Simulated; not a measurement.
# Mo2Bi4Cl, a composed functional: a self-consistent calculation at fixed positions

Program: an electronic-structure code (development build), plane waves with its own PAW datasets. The cell is a crystal's, with a point defect. It was generated, and needn't be a real material.

## Input

Lengths are in Å, energies in eV and positions fractional. Keys for the starting density, mixing and convergence are left out.

```yaml
crystal:
  lattice:
    - [-3.402657, 3.41175, 2.920131]
    - [3.426767, -3.406635, 2.942336]
    - [3.37723, 3.381207, -2.914152]
  atoms:
    - { symbol: Mo, position: [0.257495, 0.25601, 0.999522] }
    - { symbol: Mo, position: [0.755224, 0.745508, 0.008031] }
    - { symbol: Bi, position: [0.660603, 0.156713, 0.807955] }
    - { symbol: Bi, position: [0.152989, 0.356515, 0.506742] }
    - { symbol: Bi, position: [0.339364, 0.8394, 0.188736] }
    - { symbol: Bi, position: [0.846002, 0.659284, 0.506203] }
    - { symbol: Cl, position: [0.99532, 0.460006, 0.773329] }
kpoints:
  mp_grid: { grid: [2, 2, 2], shift: [0, 0, 0] }
magnetization:
  spin_polarized: false
scf:
  occupations: { method: fermi_dirac }
hamiltonian:
  pseudopotentials: { kind: paw }
  xc:
    exchange: pbe
    correlation: pbe
    exx: { coeff: 0.346, omega: 0.19 }
basis:
  ecutwfc: 420
```

## Result

The hybrid ran on the mesh above. Its free energy and density were then corrected to a 4×4×4 mesh, by adding the change that a PBE run showed between the two meshes.

- Free energy: -60586.6089 eV per cell, -8655.2298 eV per atom (its zero depends on the PAW datasets)
- Valence electrons: 95
- k-points at the start of the run: 8
- Spin: not polarised

Electrons near each atom are the smooth valence density's integral over a sphere (radii in Å: Mo 1.40, Bi 1.40, Cl 1.28). The spheres may overlap, only waves up to 11 Å⁻¹ are summed, and the values aren't ionic charges.

| Atom | Electrons |
|---|---|
| Mo 1 | 12.71 |
| Mo 2 | 12.67 |
| Bi 3 | 13.53 |
| Bi 4 | 13.44 |
| Bi 5 | 13.22 |
| Bi 6 | 13.17 |
| Cl 7 | 7.87 |

Long-wave Fourier components of the smooth valence density, as its integral over the cell times exp(-iG·r), in electrons:

| h k l | d, Å | Re | Im |
|---|---|---|---|
| 1 -1 0 | 4.825 | 1.74 | 1.01 |
| 0 0 1 | 4.789 | 8.19 | 5.58 |
| 0 1 0 | 4.459 | -6.35 | -0.37 |
| 1 0 0 | 4.442 | 5.61 | 0.15 |
| 0 1 -1 | 4.434 | -3.24 | 4.37 |
| 1 0 -1 | 4.423 | 0.60 | -5.51 |
| 1 -1 -1 | 3.402 | 5.41 | 3.33 |
| 1 -1 1 | 3.396 | 3.17 | -4.73 |
| 1 1 -1 | 2.931 | 14.3 | 3.28 |
| 1 -2 0 | 2.714 | -19.4 | -2.56 |
| 1 -2 1 | 2.707 | 22.0 | 3.11 |
| 0 1 1 | 2.703 | 22.0 | -3.33 |
| 2 -1 0 | 2.702 | 18.1 | 1.11 |
| 2 -1 -1 | 2.699 | -21.8 | 1.77 |

This state isn't known to be the ground state.
